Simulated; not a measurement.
# O2Pa2Br6, LDA with spin-orbit coupling: a self-consistent calculation at fixed positions

Program: an electronic-structure code (development build), plane waves with its own PAW datasets. The cell is strained, with displaced atoms. It was generated, and needn't be a real material.

## Input

Lengths are in Å, energies in eV and positions fractional. Keys for the starting density, mixing and convergence are left out.

```yaml
crystal:
  lattice:
    - [-0.004859, 3.951927, 0.024524]
    - [8.499219, -1.986578, -0.022942]
    - [3.776396, -0.058862, -8.69122]
  atoms:
    - { symbol: O, position: [0.714312, 0.464265, 0.562781] }
    - { symbol: O, position: [0.19968, 0.536771, 0.438024] }
    - { symbol: Pa, position: [0.213354, 0.402111, 0.688116] }
    - { symbol: Pa, position: [0.769444, 0.610126, 0.330332] }
    - { symbol: Br, position: [0.357417, 0.655262, 0.749029] }
    - { symbol: Br, position: [0.679362, 0.387153, 0.221485] }
    - { symbol: Br, position: [0.671632, 0.200329, 0.951062] }
    - { symbol: Br, position: [0.395413, 0.79375, 0.071176] }
    - { symbol: Br, position: [0.044884, 0.094052, 0.664998] }
    - { symbol: Br, position: [0.958215, 0.884751, 0.360565] }
kpoints:
  mp_grid: { grid: [5, 3, 2], shift: [0.5, 0.0, 0.0] }
magnetization:
  noncollinear: true
  spin_orbit: true
scf:
  occupations: { method: gaussian, width: 0.0477 }
hamiltonian:
  pseudopotentials: { kind: paw_fr }
  xc: lda
basis:
  ecutwfc: 420
```

## Result

- Free energy: -43997.1876 eV per cell, -4399.7188 eV per atom (its zero depends on the PAW datasets)
- Energy extrapolated to zero smearing: -43997.1876 eV per cell
- Valence electrons: 80
- k-points at the start of the run: 16
- Spin: spinor wavefunctions, with every site's spin moment under 0.01 μB

Electrons near each atom are the smooth valence density's integral over a sphere (radii in Å: O 0.95, Pa 1.40, Br 1.40). The spheres may overlap, only waves up to 11 Å⁻¹ are summed, and the values aren't ionic charges.

| Atom | Electrons |
|---|---|
| O 1 | 5.83 |
| O 2 | 5.81 |
| Pa 3 | 9.86 |
| Pa 4 | 10.13 |
| Br 5 | 6.20 |
| Br 6 | 6.17 |
| Br 7 | 6.00 |
| Br 8 | 6.04 |
| Br 9 | 6.04 |
| Br 10 | 6.20 |

Long-wave Fourier components of the smooth valence density, as its integral over the cell times exp(-iG·r), in electrons:

| h k l | d, Å | Re | Im |
|---|---|---|---|
| 0 0 1 | 8.686 | -14.8 | 0.37 |
| 0 1 0 | 7.789 | -23.2 | 2.48 |
| 0 1 1 | 7.469 | 28.6 | -1.77 |
| 0 1 -1 | 4.906 | 1.60 | -3.17 |
| 0 1 2 | 4.669 | -3.39 | 0.06 |
| 0 0 2 | 4.343 | -7.25 | -1.02 |
| 0 2 1 | 4.242 | -15.3 | 1.13 |
| 0 2 0 | 3.894 | 6.92 | -0.18 |
| 1 0 0 | 3.833 | 1.21 | 1.81 |
| 1 -1 0 | 3.828 | 1.44 | 0.89 |
| 0 2 2 | 3.735 | 9.28 | -1.34 |
| 1 -1 -1 | 3.655 | 4.19 | 1.54 |
| 1 0 1 | 3.624 | 3.20 | 0.81 |
| 1 0 -1 | 3.400 | -21.5 | 0.84 |

This state isn't known to be the ground state.
